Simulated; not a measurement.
# Yb4S4, a composed functional: a self-consistent calculation at fixed positions

Program: an electronic-structure code (development build), plane waves with its own PAW datasets. The cell is a slab in vacuum. It was generated, and needn't be a real material.

## Input

Lengths are in Å, energies in eV and positions fractional. Keys for the starting density, mixing and convergence are left out.

```yaml
crystal:
  lattice:
    - [3.953724, 0.0, 0.0]
    - [-1.965709, -3.416104, 0.0]
    - [0.0, 0.0, 28.19656672]
  atoms:
    - { symbol: Yb, position: [0.72343, 0.239954, 0.35677617], spin: 1.0 }
    - { symbol: Yb, position: [0.415844, 0.579731, 0.4691153], spin: 1.0 }
    - { symbol: Yb, position: [0.117129, 0.92226, 0.58488275], spin: 1.0 }
    - { symbol: Yb, position: [0.776619, 0.258776, 0.69854486], spin: 1.0 }
    - { symbol: S, position: [0.389105, 0.585333, 0.30145514] }
    - { symbol: S, position: [0.08823, 0.910878, 0.4178307] }
    - { symbol: S, position: [0.749373, 0.238849, 0.53325223] }
    - { symbol: S, position: [0.437674, 0.585428, 0.6461935] }
kpoints:
  mp_grid: { grid: [5, 5, 1], shift: [0.0, 0.0, 0.0] }
magnetization:
  spin_polarized: true
scf:
  occupations: { method: cold, width: 0.0245 }
hamiltonian:
  pseudopotentials: { kind: paw }
  xc: { exchange: pbe, correlation: lda }
efield:
  axis: 3
  dipole_correction: true
basis:
  ecutwfc: 420
```

## Result

- Free energy: -59196.5232 eV per cell, -7399.5654 eV per atom (its zero depends on the PAW datasets)
- Energy extrapolated to zero smearing: -59196.5232 eV per cell
- Valence electrons: 120
- k-points at the start of the run: 13
- Spin: collinear
- Total spin moment of the cell: about 0.9 μB

Electrons near each atom are the smooth valence density's integral over a sphere (radii in Å: Yb 1.40, S 1.32). The spheres may overlap, only waves up to 11 Å⁻¹ are summed, and the values aren't ionic charges. The spin moments are the program's own, from other spheres that don't overlap.

| Atom | Electrons | Spin moment, μB |
|---|---|---|
| Yb 1 | 22.01 | 0.36 |
| Yb 2 | 22.13 | 0.03 |
| Yb 3 | 22.16 | 0.01 |
| Yb 4 | 22.09 | 0.03 |
| S 5 | 5.24 | 0.17 |
| S 6 | 5.56 | 0.01 |
| S 7 | 5.54 | 0.00 |
| S 8 | 5.55 | 0.01 |

Long-wave Fourier components of the smooth valence density, as its integral over the cell times exp(-iG·r), in electrons:

| h k l | d, Å | Re | Im |
|---|---|---|---|
| 0 0 1 | 28.197 | -82.8 | 8.81 |
| 0 0 2 | 14.098 | 11.1 | -2.46 |
| 0 0 3 | 9.399 | 26.1 | -9.31 |
| 0 0 4 | 7.049 | -11.7 | 6.53 |
| 0 0 5 | 5.639 | -12.3 | 8.79 |
| 0 0 6 | 4.699 | 9.62 | -11.4 |
| 0 0 7 | 4.028 | 9.57 | -13.5 |
| 0 0 8 | 3.525 | -15.4 | 46.9 |
| 1 0 0 | 3.427 | -4.93 | 12.2 |
| 1 -1 0 | 3.417 | -18.7 | 1.63 |
| 0 1 0 | 3.416 | -2.35 | -16.5 |
| 1 0 1 | 3.402 | 3.70 | 15.6 |
| 1 0 -1 | 3.402 | 5.91 | -10.8 |
| 1 -1 1 | 3.392 | 10.1 | -2.71 |

This state isn't known to be the ground state.
